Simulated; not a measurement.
# Rh3Nd, r2SCAN0: a self-consistent calculation at fixed positions

Program: an electronic-structure code (development build), plane waves with its own PAW datasets. The cell is a known structure type with other elements put in, at an estimated volume. It was generated, and needn't be a real material.

## Input

Lengths are in Å, energies in eV and positions fractional. Keys for the starting density, mixing and convergence are left out.

```yaml
crystal:
  lattice:
    - [4.20024, 0.0, 0.0]
    - [0.0, 4.20024, 0.0]
    - [0.0, 0.0, 4.20024]
  atoms:
    - { symbol: Rh, position: [0.0, 0.5, 0.5] }
    - { symbol: Rh, position: [0.5, 0.0, 0.5] }
    - { symbol: Rh, position: [0.5, 0.5, 0.0] }
    - { symbol: Nd, position: [0.0, 0.0, 0.0] }
kpoints:
  mp_grid: { grid: [3, 3, 3], shift: [0, 0, 0] }
magnetization:
  spin_polarized: false
scf:
  occupations: { method: fermi_dirac }
hamiltonian:
  pseudopotentials: { kind: paw }
  xc: r2scan0
basis:
  ecutwfc: 500
```

## Result

The hybrid ran on the mesh above. Its free energy and density were then corrected to a 4×4×4 mesh, by adding the change that an r2SCAN run showed between the two meshes.

- Free energy: -26581.7292 eV per cell, -6645.4323 eV per atom (its zero depends on the PAW datasets)
- Valence electrons: 65
- Spin: not polarised

Electrons near each atom are the smooth valence density's integral over a sphere (radii in Å: Rh 1.40, Nd 1.40). The spheres may overlap, only waves up to 11 Å⁻¹ are summed, and the values aren't ionic charges.

| Atom | Electrons |
|---|---|
| Rh 1 | 16.16 |
| Rh 2 | 16.18 |
| Rh 3 | 16.16 |
| Nd 4 | 11.51 |

Long-wave Fourier components of the smooth valence density, as the integral over the cell of the density times exp(-iG·r), in electrons:

| h k l | d, Å | Re | Im |
|---|---|---|---|
| 0 0 1 | 4.200 | -4.28 | 0.00 |
| 0 1 0 | 4.200 | -4.30 | 0.00 |
| 1 0 0 | 4.200 | -4.29 | 0.00 |
| 0 1 1 | 2.970 | -4.33 | 0.00 |
| 0 1 -1 | 2.970 | -4.33 | 0.00 |
| 1 0 1 | 2.970 | -4.31 | 0.00 |
| 1 0 -1 | 2.970 | -4.29 | 0.00 |
| 1 1 0 | 2.970 | -4.34 | 0.00 |
| 1 -1 0 | 2.970 | -4.34 | 0.00 |
| 1 1 1 | 2.425 | 30.6 | 0.00 |
| 1 1 -1 | 2.425 | 30.6 | 0.00 |
| 1 -1 1 | 2.425 | 30.6 | 0.00 |
| 1 -1 -1 | 2.425 | 30.6 | 0.00 |
| 0 0 2 | 2.100 | 25.0 | 0.00 |

This state isn't known to be the ground state. Spin polarisation was switched off, and a magnetic state may lie much lower.
